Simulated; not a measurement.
# FeF6Rb2Na, PBEsol +U: a self-consistent calculation at fixed positions

Program: an electronic-structure code (development build), plane waves with its own PAW datasets. The cell is strained, with displaced atoms. It was generated, and needn't be a real material.

## Input

Lengths are in Å, energies in eV and positions fractional. Keys for the starting density, mixing and convergence are left out.

```yaml
crystal:
  lattice:
    - [0.019661, 4.257626, 4.232675]
    - [4.327311, -0.03194, 4.284276]
    - [4.291264, 4.27318, 0.004107]
  atoms:
    - { symbol: Fe, position: [0.007562, 0.019804, 0.000389], spin: 4.0 }
    - { symbol: F, position: [0.760209, 0.246096, 0.220819], spin: 0.0 }
    - { symbol: F, position: [0.237701, 0.754313, 0.243349], spin: 0.0 }
    - { symbol: F, position: [0.222702, 0.745981, 0.800435], spin: 0.0 }
    - { symbol: F, position: [0.771981, 0.254117, 0.774525], spin: 0.0 }
    - { symbol: F, position: [0.2174, 0.213458, 0.784564], spin: 0.0 }
    - { symbol: F, position: [0.783999, 0.76842, 0.218308], spin: 0.0 }
    - { symbol: Rb, position: [0.273722, 0.239297, 0.25639], spin: 0.0 }
    - { symbol: Rb, position: [0.740655, 0.757529, 0.757138], spin: 0.0 }
    - { symbol: Na, position: [0.523885, 0.493864, 0.459607], spin: 0.0 }
kpoints:
  mp_grid: { grid: [4, 4, 4], shift: [0.0, 0.0, 0.5] }
magnetization:
  spin_polarized: true
scf:
  occupations: { method: fermi_dirac }
hamiltonian:
  pseudopotentials: { kind: paw }
  xc: pbesol
  hubbard:
    projectors: all-electron-ortho-atomic
    sites: [{ species: Fe, l: d, u_eff: 5.94 }]
    double_counting: amf
basis:
  ecutwfc: 420
```

## Result

- Free energy: -17173.2025 eV per cell, -1717.3202 eV per atom (its zero depends on the PAW datasets)
- Energy extrapolated to zero smearing: -17173.2025 eV per cell
- Valence electrons: 85
- k-points at the start of the run: 32
- Spin: collinear
- Total spin moment of the cell: about 1.0 μB

Electrons near each atom are the smooth valence density's integral over a sphere (radii in Å: Fe 1.40, F 0.96, Rb 1.40, Na 1.40). The spheres may overlap, only waves up to 11 Å⁻¹ are summed, and the values aren't ionic charges. The spin moments are the program's own, from other spheres that don't overlap.

| Atom | Electrons | Spin moment, μB |
|---|---|---|
| Fe 1 | 16.31 | 0.73 |
| F 2 | 6.71 | 0.02 |
| F 3 | 6.68 | 0.01 |
| F 4 | 6.66 | 0.01 |
| F 5 | 6.68 | 0.01 |
| F 6 | 6.77 | 0.04 |
| F 7 | 6.68 | 0.02 |
| Rb 8 | 7.46 | 0.00 |
| Rb 9 | 7.46 | 0.00 |
| Na 10 | 8.46 | 0.00 |

Eigenvalues of the Hubbard occupation matrices (spin up; spin down):

- Fe 1 3d: 0.17 0.23 1.00 1.00 1.00; 0.09 0.19 0.26 1.00 1.00

Long-wave Fourier components of the smooth valence density, as its integral over the cell times exp(-iG·r), in electrons:

| h k l | d, Å | Re | Im |
|---|---|---|---|
| 0 1 0 | 4.987 | 8.66 | -1.72 |
| 1 1 1 | 4.938 | 12.8 | -3.55 |
| 0 0 1 | 4.931 | 13.2 | -2.32 |
| 1 0 0 | 4.907 | 10.1 | 0.64 |
| 0 1 1 | 4.299 | 21.1 | 0.99 |
| 1 0 1 | 4.281 | 21.4 | 1.91 |
| 1 1 0 | 4.256 | 21.8 | -2.97 |
| 1 2 1 | 3.044 | 15.2 | -5.66 |
| 1 -1 0 | 3.039 | 15.0 | -1.80 |
| 0 1 -1 | 3.035 | 15.5 | -2.40 |
| 1 1 2 | 3.028 | 15.9 | 2.35 |
| 1 0 -1 | 3.005 | 16.3 | -4.17 |
| 2 1 1 | 3.002 | 16.1 | -1.69 |
| 0 2 1 | 2.604 | 1.11 | -4.27 |

This state isn't known to be the ground state.
